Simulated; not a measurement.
# Pd3Cm, r2SCAN: a self-consistent calculation at fixed positions

Program: an electronic-structure code (development build), plane waves with its own PAW datasets. The cell matches entry 1524326 of the Crystallography Open Database, at 1.036 times its volume per atom.

## Input

Lengths are in Å, energies in eV and positions fractional. Keys for the starting density, mixing and convergence are left out.

```yaml
crystal:
  lattice:
    - [4.196365, 0.0, 0.0]
    - [0.0, 4.196365, 0.0]
    - [0.0, 0.0, 4.196365]
  atoms:
    - { symbol: Pd, position: [0.0, 0.5, 0.5] }
    - { symbol: Pd, position: [0.5, 0.0, 0.5] }
    - { symbol: Pd, position: [0.5, 0.5, 0.0] }
    - { symbol: Cm, position: [0.0, 0.0, 0.0] }
kpoints:
  mp_grid: { grid: [4, 4, 4], shift: [0.0, 0.0, 0.0] }
magnetization:
  spin_polarized: false
scf:
  occupations: { method: cold, width: 0.1048 }
hamiltonian:
  pseudopotentials: { kind: paw }
  xc: r2scan
basis:
  ecutwfc: 500
```

## Result

- Free energy: -37153.8969 eV per cell, -9288.4742 eV per atom (its zero depends on the PAW datasets)
- Energy extrapolated to zero smearing: -37153.9096 eV per cell
- Valence electrons: 72
- k-points at the start of the run: 36 (the crystal's symmetry wasn't imposed)
- Spin: not polarised

Electrons near each atom are the smooth valence density's integral over a sphere (radii in Å: Pd 1.40, Cm 1.40). The spheres may overlap, only waves up to 11 Å⁻¹ are summed, and the values aren't ionic charges.

| Atom | Electrons |
|---|---|
| Pd 1 | 17.30 |
| Pd 2 | 17.30 |
| Pd 3 | 17.30 |
| Cm 4 | 15.53 |

Long-wave Fourier components of the smooth valence density, as its integral over the cell times exp(-iG·r), in electrons:

| h k l | d, Å | Re | Im |
|---|---|---|---|
| 0 0 1 | 4.196 | -1.71 | 0.00 |
| 0 1 0 | 4.196 | -1.71 | 0.00 |
| 1 0 0 | 4.196 | -1.71 | 0.00 |
| 0 1 1 | 2.967 | -2.08 | 0.00 |
| 0 1 -1 | 2.967 | -2.09 | 0.00 |
| 1 0 1 | 2.967 | -2.08 | 0.00 |
| 1 0 -1 | 2.967 | -2.09 | 0.00 |
| 1 1 0 | 2.967 | -2.09 | 0.00 |
| 1 -1 0 | 2.967 | -2.08 | 0.00 |
| 1 1 1 | 2.423 | 36.0 | 0.00 |
| 1 1 -1 | 2.423 | 36.0 | 0.00 |
| 1 -1 1 | 2.423 | 36.0 | 0.00 |
| 1 -1 -1 | 2.423 | 36.0 | 0.00 |
| 0 0 2 | 2.098 | 29.8 | 0.00 |

This state isn't known to be the ground state.
